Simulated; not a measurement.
# Au2Sn2Er2, PBE: a self-consistent calculation at fixed positions

Program: an electronic-structure code (development build), plane waves with its own PAW datasets. The cell is a crystal's, with a point defect. It was generated, and needn't be a real material.

## Input

Lengths are in Å, energies in eV and positions fractional. Keys for the starting density, mixing and convergence are left out.

```yaml
crystal:
  lattice:
    - [-3.296963, 6.631046, 3.312902]
    - [3.32038, 0.012853, 3.310613]
    - [3.336012, 3.336437, -0.002779]
  atoms:
    - { symbol: Au, position: [0.004969, 0.934169, 0.02331] }
    - { symbol: Sn, position: [0.470139, 0.482591, 0.052764] }
    - { symbol: Er, position: [0.250983, 0.738132, 0.495987] }
    - { symbol: Er, position: [0.7449, 0.238546, 0.476126] }
    - { symbol: Sn, position: [0.143868, 0.388943, 0.211699] }
    - { symbol: Au, position: [0.648201, 0.881263, 0.267988] }
kpoints:
  mp_grid: { grid: [3, 5, 5], shift: [0.0, 0.0, 0.0] }
magnetization:
  spin_polarized: false
scf:
  occupations: { method: fermi_dirac }
  lower_state_search: "off"
hamiltonian:
  pseudopotentials: { kind: paw }
  xc: pbe
basis:
  ecutwfc: 420
```

## Result

- Free energy: -62520.9562 eV per cell, -10420.1594 eV per atom (its zero depends on the PAW datasets)
- Energy extrapolated to zero smearing: -62520.3815 eV per cell
- Valence electrons: 110
- k-points at the start of the run: 38
- Spin: not polarised

Electrons near each atom are the smooth valence density's integral over a sphere (radii in Å: Au 1.40, Sn 1.40, Er 1.40). The spheres may overlap, only waves up to 11 Å⁻¹ are summed, and the values aren't ionic charges.

| Atom | Electrons |
|---|---|
| Au 1 | 17.88 |
| Sn 2 | 12.44 |
| Er 3 | 20.15 |
| Er 4 | 20.09 |
| Sn 5 | 12.69 |
| Au 6 | 18.02 |

Long-wave Fourier components of the smooth valence density, as its integral over the cell times exp(-iG·r), in electrons:

| h k l | d, Å | Re | Im |
|---|---|---|---|
| 1 0 0 | 7.646 | 1.69 | 1.17 |
| 1 0 1 | 4.016 | 13.2 | -1.54 |
| 0 1 1 | 4.013 | 2.35 | 0.03 |
| 0 1 0 | 3.994 | 5.91 | 7.95 |
| 0 0 1 | 3.845 | -9.23 | -31.7 |
| 1 1 1 | 3.841 | -5.43 | 20.4 |
| 2 0 0 | 3.823 | -16.5 | -21.0 |
| 1 -1 0 | 3.821 | -9.00 | 20.4 |
| 2 0 1 | 3.323 | 31.3 | 6.22 |
| 1 -1 -1 | 3.322 | 29.5 | -2.47 |
| 1 1 0 | 3.313 | 29.8 | 14.2 |
| 1 0 -1 | 3.050 | 2.22 | -7.39 |
| 2 1 1 | 3.047 | 1.45 | 3.13 |
| 2 -1 0 | 3.036 | 0.20 | -8.81 |

This state isn't known to be the ground state.
